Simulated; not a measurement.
# CeO2Ni, r2SCAN +U: a self-consistent calculation at fixed positions

Program: an electronic-structure code (development build), plane waves with its own PAW datasets. The cell is a known structure type with other elements put in, at an estimated volume. It was generated, and needn't be a real material.

## Input

Lengths are in Å, energies in eV and positions fractional. Keys for the starting density, mixing and convergence are left out.

```yaml
crystal:
  lattice:
    - [1.69951735, 2.94364472, 0.0]
    - [-1.69951735, 2.94364472, 0.0]
    - [-1.69951735, 0.98121158, 6.02146524]
  atoms:
    - { symbol: Ce, position: [0.5, 0.0, 0.5], spin: 1.0 }
    - { symbol: O, position: [0.1052, 0.7896, 0.3156] }
    - { symbol: O, position: [0.8948, 0.2104, 0.6844] }
    - { symbol: Ni, position: [0.0, 0.0, 0.0], spin: 2.0 }
kpoints:
  mp_grid: { grid: [6, 6, 3], shift: [0.0, 0.5, 0.0] }
magnetization:
  spin_polarized: true
scf:
  occupations: { method: fermi_dirac, width: 0.0503 }
hamiltonian:
  pseudopotentials: { kind: paw }
  xc: r2scan
  hubbard:
    projectors: all-electron-ortho-atomic
    sites:
      - { species: Ce, l: f, u_eff: 3.0 }
      - { species: Ni, l: d, u_eff: 5.6 }
basis:
  ecutwfc: 500
```

## Result

- Free energy: -13573.5852 eV per cell, -3393.3963 eV per atom (its zero depends on the PAW datasets)
- Energy extrapolated to zero smearing: -13573.5852 eV per cell
- Valence electrons: 42
- k-points at the start of the run: 54 (the crystal's symmetry wasn't imposed)
- Spin: collinear
- Total spin moment of the cell: about 2.0 μB

Electrons near each atom are the smooth valence density's integral over a sphere (radii in Å: Ce 1.40, O 0.95, Ni 1.38). The spheres may overlap, only waves up to 11 Å⁻¹ are summed, and the values aren't ionic charges. The spin moments are the program's own, from other spheres that don't overlap.

| Atom | Electrons | Spin moment, μB |
|---|---|---|
| Ce 1 | 9.75 | 0.89 |
| O 2 | 5.84 | -0.01 |
| O 3 | 5.84 | -0.01 |
| Ni 4 | 17.54 | 0.93 |

Long-wave Fourier components of the smooth valence density, as its integral over the cell times exp(-iG·r), in electrons:

| h k l | d, Å | Re | Im |
|---|---|---|---|
| 0 0 1 | 6.021 | 2.87 | 0.00 |
| 0 0 2 | 3.011 | 12.3 | 0.00 |
| 0 1 1 | 2.905 | 16.1 | 0.00 |
| 1 0 0 | 2.905 | 15.9 | 0.00 |
| 1 1 0 | 2.905 | 15.9 | 0.00 |
| 0 1 0 | 2.799 | 19.4 | 0.00 |
| 1 0 -1 | 2.799 | 19.4 | 0.00 |
| 1 1 1 | 2.799 | 19.4 | 0.00 |
| 0 1 2 | 2.466 | 8.63 | 0.00 |
| 1 0 1 | 2.466 | 8.48 | 0.00 |
| 1 1 -1 | 2.466 | 8.48 | 0.00 |
| 0 1 -1 | 2.282 | 1.95 | 0.00 |
| 1 0 -2 | 2.282 | 1.94 | 0.00 |
| 1 1 2 | 2.282 | 1.94 | 0.00 |

This state isn't known to be the ground state. An open f shell has many self-consistent states, and a run often ends in a higher one.
